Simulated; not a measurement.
# Cd2P2S6, PBE: a self-consistent calculation at fixed positions

Program: an electronic-structure code (development build), plane waves with its own PAW datasets. The cell is strained, with displaced atoms. It was generated, and needn't be a real material.

## Input

Lengths are in Å, energies in eV and positions fractional. Keys for the starting density, mixing and convergence are left out.

```yaml
crystal:
  lattice:
    - [3.079812, 5.186439, 0.359979]
    - [-3.118365, 5.208698, 0.15432]
    - [-2.890845, 2.053588, 6.391456]
  atoms:
    - { symbol: Cd, position: [0.337749, 0.342014, 0.993164] }
    - { symbol: Cd, position: [0.668407, 0.658658, 0.010521] }
    - { symbol: P, position: [0.051677, 0.887182, 0.173902] }
    - { symbol: P, position: [0.945496, 0.113873, 0.831758] }
    - { symbol: S, position: [0.758449, 0.140915, 0.262052] }
    - { symbol: S, position: [0.097391, 0.508994, 0.259902] }
    - { symbol: S, position: [0.391965, 0.836495, 0.253756] }
    - { symbol: S, position: [0.223165, 0.872188, 0.744588] }
    - { symbol: S, position: [0.898653, 0.493176, 0.740031] }
    - { symbol: S, position: [0.60354, 0.163899, 0.746453] }
kpoints:
  mp_grid: { grid: [4, 4, 3], shift: [0.5, 0.5, 0.5] }
magnetization:
  spin_polarized: false
scf:
  occupations: { method: fermi_dirac }
  lower_state_search: "off"
hamiltonian:
  pseudopotentials: { kind: paw }
  xc: pbe
basis:
  ecutwfc: 420
```

## Result

- Free energy: -23435.8153 eV per cell, -2343.5815 eV per atom (its zero depends on the PAW datasets)
- Energy extrapolated to zero smearing: -23435.8153 eV per cell
- Valence electrons: 86
- k-points at the start of the run: 24
- Spin: not polarised

Electrons near each atom are the smooth valence density's integral over a sphere (radii in Å: Cd 1.40, P 1.39, S 1.32). The spheres may overlap, only waves up to 11 Å⁻¹ are summed, and the values aren't ionic charges.

| Atom | Electrons |
|---|---|
| Cd 1 | 18.74 |
| Cd 2 | 18.75 |
| P 3 | 5.73 |
| P 4 | 5.86 |
| S 5 | 5.49 |
| S 6 | 5.55 |
| S 7 | 5.49 |
| S 8 | 5.60 |
| S 9 | 5.55 |
| S 10 | 5.47 |

Long-wave Fourier components of the smooth valence density, as its integral over the cell times exp(-iG·r), in electrons:

| h k l | d, Å | Re | Im |
|---|---|---|---|
| 0 0 1 | 6.375 | 38.2 | -0.45 |
| 1 0 0 | 5.239 | -9.66 | 0.45 |
| 0 1 1 | 5.134 | -9.10 | 0.53 |
| 1 1 0 | 4.880 | -7.59 | 0.44 |
| 1 1 1 | 4.753 | -9.76 | 0.40 |
| 0 1 0 | 4.678 | -11.8 | -0.17 |
| 1 0 -1 | 4.428 | -12.2 | -0.27 |
| 1 0 1 | 3.751 | -14.9 | 0.58 |
| 0 1 2 | 3.549 | -13.6 | 0.61 |
| 1 1 -1 | 3.353 | -12.2 | 0.05 |
| 1 1 2 | 3.232 | -17.4 | 0.85 |
| 0 0 2 | 3.187 | 8.71 | -0.33 |
| 0 1 -1 | 3.121 | -17.8 | -0.26 |
| 1 -1 -1 | 3.094 | 22.5 | -0.64 |

This state isn't known to be the ground state.
